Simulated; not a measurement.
# Pd12Ge4, r2SCAN: a self-consistent calculation at fixed positions

Program: an electronic-structure code (development build), plane waves with its own PAW datasets. The cell is a known structure type with other elements put in, at an estimated volume. It was generated, and needn't be a real material.

## Input

Lengths are in Å, energies in eV and positions fractional. Keys for the starting density, mixing and convergence are left out.

```yaml
crystal:
  lattice:
    - [6.016097, 0.0, 0.0]
    - [0.0, 7.50123, 0.0]
    - [0.0, 0.0, 5.205017]
  atoms:
    - { symbol: Pd, position: [0.0264, 0.25, 0.87] }
    - { symbol: Pd, position: [0.4736, 0.75, 0.37] }
    - { symbol: Pd, position: [0.5264, 0.25, 0.63] }
    - { symbol: Pd, position: [0.9736, 0.75, 0.13] }
    - { symbol: Ge, position: [0.8834, 0.25, 0.455] }
    - { symbol: Ge, position: [0.6166, 0.75, 0.955] }
    - { symbol: Ge, position: [0.3834, 0.25, 0.045] }
    - { symbol: Ge, position: [0.1166, 0.75, 0.545] }
    - { symbol: Pd, position: [0.1763, 0.0636, 0.3373] }
    - { symbol: Pd, position: [0.3237, 0.9364, 0.8373] }
    - { symbol: Pd, position: [0.6763, 0.4364, 0.1627] }
    - { symbol: Pd, position: [0.8237, 0.5636, 0.6627] }
    - { symbol: Pd, position: [0.8237, 0.9364, 0.6627] }
    - { symbol: Pd, position: [0.6763, 0.0636, 0.1627] }
    - { symbol: Pd, position: [0.3237, 0.5636, 0.8373] }
    - { symbol: Pd, position: [0.1763, 0.4364, 0.3373] }
kpoints:
  mp_grid: { grid: [3, 3, 4], shift: [0.0, 0.5, 0.0] }
magnetization:
  spin_polarized: false
scf:
  occupations: { method: gaussian, width: 0.0582 }
  lower_state_search: "off"
hamiltonian:
  pseudopotentials: { kind: paw }
  xc: r2scan
basis:
  ecutwfc: 500
```

## Result

- Free energy: -101046.1157 eV per cell, -6315.3822 eV per atom (its zero depends on the PAW datasets)
- Energy extrapolated to zero smearing: -101046.1137 eV per cell
- Valence electrons: 272
- k-points at the start of the run: 12
- Spin: not polarised

Electrons near each atom are the smooth valence density's integral over a sphere (radii in Å: Pd 1.40, Ge 1.40). The spheres may overlap, only waves up to 11 Å⁻¹ are summed, and the values aren't ionic charges.

| Atom | Electrons |
|---|---|
| Pd 1 | 17.45 |
| Pd 2 | 17.45 |
| Pd 3 | 17.45 |
| Pd 4 | 17.45 |
| Ge 5 | 13.89 |
| Ge 6 | 13.89 |
| Ge 7 | 13.89 |
| Ge 8 | 13.89 |
| Pd 9 | 17.51 |
| Pd 10 | 17.51 |
| Pd 11 | 17.51 |
| Pd 12 | 17.51 |
| Pd 13 | 17.51 |
| Pd 14 | 17.51 |
| Pd 15 | 17.51 |
| Pd 16 | 17.51 |

Long-wave Fourier components of the smooth valence density, as its integral over the cell times exp(-iG·r), in electrons:

| h k l | d, Å | Re | Im |
|---|---|---|---|
| 0 1 1 | 4.276 | -8.92 | 0.00 |
| 0 1 -1 | 4.276 | 8.92 | 0.00 |
| 1 0 1 | 3.936 | -19.8 | 0.00 |
| 1 0 -1 | 3.936 | -19.8 | 0.00 |
| 0 2 0 | 3.751 | -21.9 | 0.00 |
| 1 1 1 | 3.486 | -13.8 | 0.00 |
| 1 1 -1 | 3.486 | -13.8 | 0.00 |
| 1 -1 1 | 3.486 | 13.8 | 0.00 |
| 1 -1 -1 | 3.486 | 13.8 | 0.00 |
| 2 0 0 | 3.008 | -7.77 | 0.00 |
| 2 1 0 | 2.792 | -5.07 | 0.00 |
| 2 -1 0 | 2.792 | 5.07 | 0.00 |
| 1 2 1 | 2.715 | -16.7 | 0.00 |
| 1 2 -1 | 2.715 | -16.7 | 0.00 |

This state isn't known to be the ground state.
